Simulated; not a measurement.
# AgDy, a composed functional +U: a self-consistent calculation at fixed positions

Program: an electronic-structure code (development build), plane waves with its own PAW datasets. The cell is a known structure type with other elements put in, at an estimated volume. It was generated, and needn't be a real material.

## Input

Lengths are in Å, energies in eV and positions fractional. Keys for the starting density, mixing and convergence are left out.

```yaml
crystal:
  lattice:
    - [3.591764, 0.0, 0.0]
    - [0.0, 3.591764, 0.0]
    - [0.0, 0.0, 3.591764]
  atoms:
    - { symbol: Ag, position: [0.0, 0.0, 0.0] }
    - { symbol: Dy, position: [0.5, 0.5, 0.5] }
kpoints:
  mp_grid: { grid: [5, 5, 5], shift: [0.5, 0.5, 0.5] }
magnetization:
  spin_polarized: false
scf:
  occupations: { method: fermi_dirac, width: 0.0155 }
hamiltonian:
  pseudopotentials: { kind: paw }
  xc: { exchange: b88, correlation: pbe }
  hubbard:
    projectors: all-electron-ortho-atomic
    sites: [{ species: Ag, l: d, u_eff: 3.35 }]
basis:
  ecutwfc: 420
```

## Result

- Free energy: -18241.3846 eV per cell, -9120.6923 eV per atom (its zero depends on the PAW datasets)
- Energy extrapolated to zero smearing: -18241.3733 eV per cell
- Valence electrons: 39
- k-points at the start of the run: 63 (the crystal's symmetry wasn't imposed)
- Spin: not polarised

Electrons near each atom are the smooth valence density's integral over a sphere (radii in Å: Ag 1.40, Dy 1.40). The spheres may overlap, only waves up to 11 Å⁻¹ are summed, and the values aren't ionic charges.

| Atom | Electrons |
|---|---|
| Ag 1 | 18.21 |
| Dy 2 | 17.90 |

Eigenvalues of the Hubbard occupation matrices (for one spin):

- Ag 1 4d: 0.98 0.98 0.98 0.98 0.98

Long-wave Fourier components of the smooth valence density, as its integral over the cell times exp(-iG·r), in electrons:

| h k l | d, Å | Re | Im |
|---|---|---|---|
| 0 0 1 | 3.592 | 0.03 | 0.00 |
| 0 1 0 | 3.592 | 0.03 | 0.00 |
| 1 0 0 | 3.592 | 0.03 | 0.00 |
| 0 1 1 | 2.540 | 22.1 | 0.00 |
| 0 1 -1 | 2.540 | 22.1 | 0.00 |
| 1 0 1 | 2.540 | 22.1 | 0.00 |
| 1 0 -1 | 2.540 | 22.1 | 0.00 |
| 1 1 0 | 2.540 | 22.1 | 0.00 |
| 1 -1 0 | 2.540 | 22.1 | 0.00 |
| 1 1 1 | 2.074 | -0.47 | 0.00 |
| 1 1 -1 | 2.074 | -0.47 | 0.00 |
| 1 -1 1 | 2.074 | -0.47 | 0.00 |
| 1 -1 -1 | 2.074 | -0.47 | 0.00 |
| 0 0 2 | 1.796 | 14.6 | 0.00 |

This state isn't known to be the ground state.
